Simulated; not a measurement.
# Ti3Hg, PBE: a self-consistent calculation at fixed positions

Program: an electronic-structure code (development build), plane waves with its own PAW datasets. The cell is a crystal's, with a point defect. It was generated, and needn't be a real material.

## Input

Lengths are in Å, energies in eV and positions fractional. Keys for the starting density, mixing and convergence are left out.

```yaml
crystal:
  lattice:
    - [4.162915, -0.013509, -0.050692]
    - [-0.013509, 4.179331, -0.011274]
    - [-0.050692, -0.011274, 4.202318]
  atoms:
    - { symbol: Ti, position: [0.033094, 0.518728, 0.464445] }
    - { symbol: Ti, position: [0.506937, 0.03993, 0.558587] }
    - { symbol: Hg, position: [0.501661, 0.465857, 0.031707] }
    - { symbol: Ti, position: [0.022961, 0.002621, 0.045085] }
kpoints:
  mp_grid: { grid: [4, 4, 4], shift: [0.5, 0.5, 0.5] }
magnetization:
  spin_polarized: false
scf:
  occupations: { method: fermi_dirac }
  lower_state_search: "off"
hamiltonian:
  pseudopotentials: { kind: paw }
  xc: pbe
basis:
  ecutwfc: 420
```

## Result

- Free energy: -21312.0944 eV per cell, -5328.0236 eV per atom (its zero depends on the PAW datasets)
- Energy extrapolated to zero smearing: -21311.9974 eV per cell
- Valence electrons: 56
- k-points at the start of the run: 32
- Spin: not polarised

Electrons near each atom are the smooth valence density's integral over a sphere (radii in Å: Ti 1.40, Hg 1.40). The spheres may overlap, only waves up to 11 Å⁻¹ are summed, and the values aren't ionic charges.

| Atom | Electrons |
|---|---|
| Ti 1 | 10.88 |
| Ti 2 | 10.86 |
| Hg 3 | 18.90 |
| Ti 4 | 10.87 |

Long-wave Fourier components of the smooth valence density, as its integral over the cell times exp(-iG·r), in electrons:

| h k l | d, Å | Re | Im |
|---|---|---|---|
| 0 0 1 | 4.201 | 6.57 | -4.39 |
| 0 1 0 | 4.179 | -6.25 | -4.65 |
| 1 0 0 | 4.162 | -6.65 | -2.65 |
| 1 0 -1 | 2.993 | -4.80 | 4.06 |
| 0 1 -1 | 2.971 | -4.81 | -6.32 |
| 1 -1 0 | 2.959 | 5.01 | -4.52 |
| 0 1 1 | 2.955 | -4.20 | 2.61 |
| 1 1 0 | 2.939 | 5.50 | 5.68 |
| 1 0 1 | 2.921 | -6.11 | -3.36 |
| 1 -1 -1 | 2.434 | 26.7 | 2.09 |
| 1 1 -1 | 2.433 | 26.3 | 2.00 |
| 1 -1 1 | 2.404 | 26.2 | -6.61 |
| 1 1 1 | 2.385 | 25.6 | -6.69 |
| 0 0 2 | 2.101 | 20.4 | -7.12 |

This state isn't known to be the ground state.
